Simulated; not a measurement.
# Se2CrNa, PBEsol with spin-orbit coupling: a self-consistent calculation at fixed positions

Program: an electronic-structure code (development build), plane waves with its own PAW datasets. The cell is a known structure type with other elements put in, at an estimated volume. It was generated, and needn't be a real material.

## Input

Lengths are in Å, energies in eV and positions fractional. Keys for the starting density, mixing and convergence are left out.

```yaml
crystal:
  lattice:
    - [0.0, 3.541192, 0.0]
    - [3.067055, -1.770596, 0.0]
    - [-1.020883, 1.770596, -6.886562]
  atoms:
    - { symbol: Se, position: [0.77273, 0.72715, 0.18169] }
    - { symbol: Se, position: [0.22727, 0.27285, 0.81831] }
    - { symbol: Cr, position: [0.5, 0.0, 0.0] }
    - { symbol: Na, position: [0.0, 0.5, 0.5] }
kpoints:
  mp_grid: { grid: [6, 6, 3], shift: [0.0, 0.0, 0.5] }
magnetization:
  noncollinear: true
  spin_orbit: true
scf:
  occupations: { method: fermi_dirac }
hamiltonian:
  pseudopotentials: { kind: paw_fr }
  xc: pbesol
basis:
  ecutwfc: 420
```

## Result

- Free energy: -15675.7364 eV per cell, -3918.9341 eV per atom (its zero depends on the PAW datasets)
- Energy extrapolated to zero smearing: -15675.6476 eV per cell
- Valence electrons: 55
- k-points at the start of the run: 56
- Spin: spinor wavefunctions, with every site's spin moment under 0.01 μB

Electrons near each atom are the smooth valence density's integral over a sphere (radii in Å: Se 1.40, Cr 1.40, Na 1.40). The spheres may overlap, only waves up to 11 Å⁻¹ are summed, and the values aren't ionic charges.

| Atom | Electrons |
|---|---|
| Se 1 | 15.31 |
| Se 2 | 15.31 |
| Cr 3 | 13.81 |
| Na 4 | 8.30 |

Long-wave Fourier components of the smooth valence density, as its integral over the cell times exp(-iG·r), in electrons:

| h k l | d, Å | Re | Im |
|---|---|---|---|
| 0 0 1 | 6.887 | 16.8 | 0.00 |
| 0 0 2 | 3.443 | 1.61 | 0.00 |
| 0 1 0 | 3.034 | -0.30 | 0.00 |
| 1 0 0 | 3.034 | 0.29 | 0.00 |
| 1 -1 1 | 3.034 | 0.29 | 0.00 |
| 1 0 1 | 2.940 | 4.79 | 0.00 |
| 1 -1 0 | 2.940 | 4.79 | 0.00 |
| 0 1 -1 | 2.940 | -4.80 | 0.00 |
| 0 1 1 | 2.637 | 31.6 | 0.00 |
| 1 0 -1 | 2.637 | -31.6 | 0.00 |
| 1 -1 2 | 2.637 | -31.6 | 0.00 |
| 1 0 2 | 2.463 | 10.3 | 0.00 |
| 1 -1 -1 | 2.463 | 10.3 | 0.00 |
| 0 1 -2 | 2.462 | -10.3 | 0.00 |

A later search on this cell and these settings reached a state 206 meV per atom lower, so the state above isn't the ground state.
